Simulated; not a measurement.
# Pb2Se2Pd8, a composed functional: a self-consistent calculation at fixed positions

Program: an electronic-structure code (development build), plane waves with its own PAW datasets. The cell is a known structure type with other elements put in, at an estimated volume. It was generated, and needn't be a real material.

## Input

Lengths are in Å, energies in eV and positions fractional. Keys for the starting density, mixing and convergence are left out.

```yaml
crystal:
  lattice:
    - [0.0, 5.29904394, 0.0]
    - [5.7993744, 0.0, 0.0]
    - [-1.82365037, 2.64952147, -6.35987005]
  atoms:
    - { symbol: Pb, position: [0.74139, 0.25, 0.0] }
    - { symbol: Pb, position: [0.25861, 0.75, 0.0] }
    - { symbol: Se, position: [0.0, 0.5, 0.5] }
    - { symbol: Se, position: [0.5, 0.0, 0.5] }
    - { symbol: Pd, position: [0.0144, 0.4392, 0.2068] }
    - { symbol: Pd, position: [0.2212, 0.0608, 0.7932] }
    - { symbol: Pd, position: [0.9856, 0.5608, 0.7932] }
    - { symbol: Pd, position: [0.7788, 0.9392, 0.2068] }
    - { symbol: Pd, position: [0.7476, 0.8255, 0.6056] }
    - { symbol: Pd, position: [0.3532, 0.6745, 0.3944] }
    - { symbol: Pd, position: [0.2524, 0.1745, 0.3944] }
    - { symbol: Pd, position: [0.6468, 0.3255, 0.6056] }
kpoints:
  mp_grid: { grid: [4, 3, 3], shift: [0.5, 0.0, 0.5] }
magnetization:
  spin_polarized: false
scf:
  occupations: { method: fermi_dirac }
  lower_state_search: "off"
hamiltonian:
  pseudopotentials: { kind: paw }
  xc:
    exchange: { pbe: { weight: 1.0, kappa: 0.976, mu: 0.1483 } }
    correlation: lyp
total_charge: 2
basis:
  ecutwfc: 420
```

## Result

- Free energy: -89757.9300 eV per cell, -7479.8275 eV per atom (its zero depends on the PAW datasets)
- Energy extrapolated to zero smearing: -89757.8702 eV per cell
- Valence electrons: 202
- k-points at the start of the run: 18
- Spin: not polarised

Electrons near each atom are the smooth valence density's integral over a sphere (radii in Å: Pb 1.40, Se 1.40, Pd 1.40). The spheres may overlap, only waves up to 11 Å⁻¹ are summed, and the values aren't ionic charges.

| Atom | Electrons |
|---|---|
| Pb 1 | 12.18 |
| Pb 2 | 12.18 |
| Se 3 | 18.22 |
| Se 4 | 18.22 |
| Pd 5 | 17.85 |
| Pd 6 | 17.85 |
| Pd 7 | 17.85 |
| Pd 8 | 17.85 |
| Pd 9 | 17.88 |
| Pd 10 | 17.88 |
| Pd 11 | 17.88 |
| Pd 12 | 17.88 |

Long-wave Fourier components of the smooth valence density, as its integral over the cell times exp(-iG·r), in electrons:

| h k l | d, Å | Re | Im |
|---|---|---|---|
| 0 0 1 | 6.360 | -38.7 | 0.00 |
| 1 0 0 | 4.891 | 15.6 | 0.00 |
| 1 0 1 | 4.891 | 15.6 | 0.00 |
| 1 1 0 | 3.887 | -35.5 | 0.00 |
| 1 -1 1 | 3.887 | 35.5 | 0.00 |
| 1 1 1 | 3.498 | 38.3 | 0.00 |
| 1 -1 0 | 3.498 | -38.4 | 0.00 |
| 1 0 2 | 3.311 | 25.1 | 0.00 |
| 1 0 -1 | 3.311 | 25.1 | 0.00 |
| 0 0 2 | 3.180 | 8.29 | 0.00 |
| 1 1 -1 | 3.161 | 21.7 | 0.00 |
| 1 -1 2 | 3.161 | -21.7 | 0.00 |
| 0 2 -1 | 2.859 | -13.4 | 0.00 |
| 0 2 0 | 2.787 | 12.8 | 0.00 |

This state isn't known to be the ground state.
